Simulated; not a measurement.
# Y6Ge6Al6, PBE: a self-consistent calculation at fixed positions

Program: an electronic-structure code (development build), plane waves with its own PAW datasets. The cell is a slab in vacuum. It was generated, and needn't be a real material.

## Input

Lengths are in Å, energies in eV and positions fractional. Keys for the starting density, mixing and convergence are left out.

```yaml
crystal:
  lattice:
    - [7.900236, 0.0, 0.0]
    - [1.010139, -3.856273, 0.0]
    - [0.0, 0.0, 19.397152]
  atoms:
    - { symbol: "Y", position: [0.624008, 0.564966, 0.157861] }
    - { symbol: "Y", position: [0.084384, 0.825401, 0.358571] }
    - { symbol: "Y", position: [0.525984, 0.064979, 0.556024] }
    - { symbol: "Y", position: [0.009942, 0.81757, 0.110305] }
    - { symbol: "Y", position: [0.457327, 0.108656, 0.309623] }
    - { symbol: "Y", position: [0.90808, 0.402598, 0.504629] }
    - { symbol: Ge, position: [0.35157, 0.683192, 0.04591] }
    - { symbol: Ge, position: [0.809119, 0.95515, 0.2427] }
    - { symbol: Ge, position: [0.274174, 0.204979, 0.440532] }
    - { symbol: Ge, position: [0.817804, 0.413454, 0.030212] }
    - { symbol: Ge, position: [0.284568, 0.710855, 0.230597] }
    - { symbol: Ge, position: [0.726947, 0.993585, 0.424217] }
    - { symbol: Al, position: [0.327997, 0.158731, 0.139524] }
    - { symbol: Al, position: [0.766943, 0.474953, 0.331683] }
    - { symbol: Al, position: [0.225293, 0.744708, 0.52867] }
    - { symbol: Al, position: [0.59455, 0.059415, 0.040753] }
    - { symbol: Al, position: [0.044837, 0.322877, 0.237011] }
    - { symbol: Al, position: [0.488272, 0.625372, 0.43188] }
kpoints:
  mp_grid: { grid: [3, 5, 1], shift: [0.5, 0.0, 0.0] }
magnetization:
  spin_polarized: false
scf:
  occupations: { method: fermi_dirac }
  lower_state_search: "off"
hamiltonian:
  pseudopotentials: { kind: paw }
  xc: pbe
basis:
  ecutwfc: 420
```

## Result

- Free energy: -52092.9044 eV per cell, -2894.0502 eV per atom (its zero depends on the PAW datasets)
- Energy extrapolated to zero smearing: -52092.7520 eV per cell
- Valence electrons: 168
- k-points at the start of the run: 8
- Spin: not polarised

Electrons near each atom are the smooth valence density's integral over a sphere (radii in Å: Y 1.40, Ge 1.40, Al 1.40). The spheres may overlap, only waves up to 11 Å⁻¹ are summed, and the values aren't ionic charges.

| Atom | Electrons |
|---|---|
| Y 1 | 9.00 |
| Y 2 | 8.97 |
| Y 3 | 8.85 |
| Y 4 | 8.92 |
| Y 5 | 9.01 |
| Y 6 | 8.84 |
| Ge 7 | 12.86 |
| Ge 8 | 13.15 |
| Ge 9 | 13.22 |
| Ge 10 | 12.88 |
| Ge 11 | 13.19 |
| Ge 12 | 13.15 |
| Al 13 | 2.22 |
| Al 14 | 2.19 |
| Al 15 | 2.08 |
| Al 16 | 2.07 |
| Al 17 | 2.17 |
| Al 18 | 2.26 |

Long-wave Fourier components of the smooth valence density, as its integral over the cell times exp(-iG·r), in electrons:

| h k l | d, Å | Re | Im |
|---|---|---|---|
| 0 0 1 | 19.397 | -15.4 | -84.8 |
| 0 0 2 | 9.699 | 23.1 | -6.98 |
| 1 0 0 | 7.642 | -6.38 | 4.70 |
| 1 0 1 | 7.110 | 2.01 | 2.57 |
| 1 0 -1 | 7.110 | 4.11 | 3.18 |
| 0 0 3 | 6.466 | -6.63 | -18.5 |
| 1 0 2 | 6.003 | 3.22 | 8.73 |
| 1 0 -2 | 6.003 | -4.48 | 1.77 |
| 1 0 3 | 4.936 | -2.25 | -7.94 |
| 1 0 -3 | 4.936 | 0.31 | 4.47 |
| 0 0 4 | 4.849 | 23.6 | -6.09 |
| 1 0 4 | 4.095 | -1.84 | 7.06 |
| 1 0 -4 | 4.095 | 1.16 | 0.21 |
| 0 0 5 | 3.879 | 12.2 | -32.8 |

This state isn't known to be the ground state.
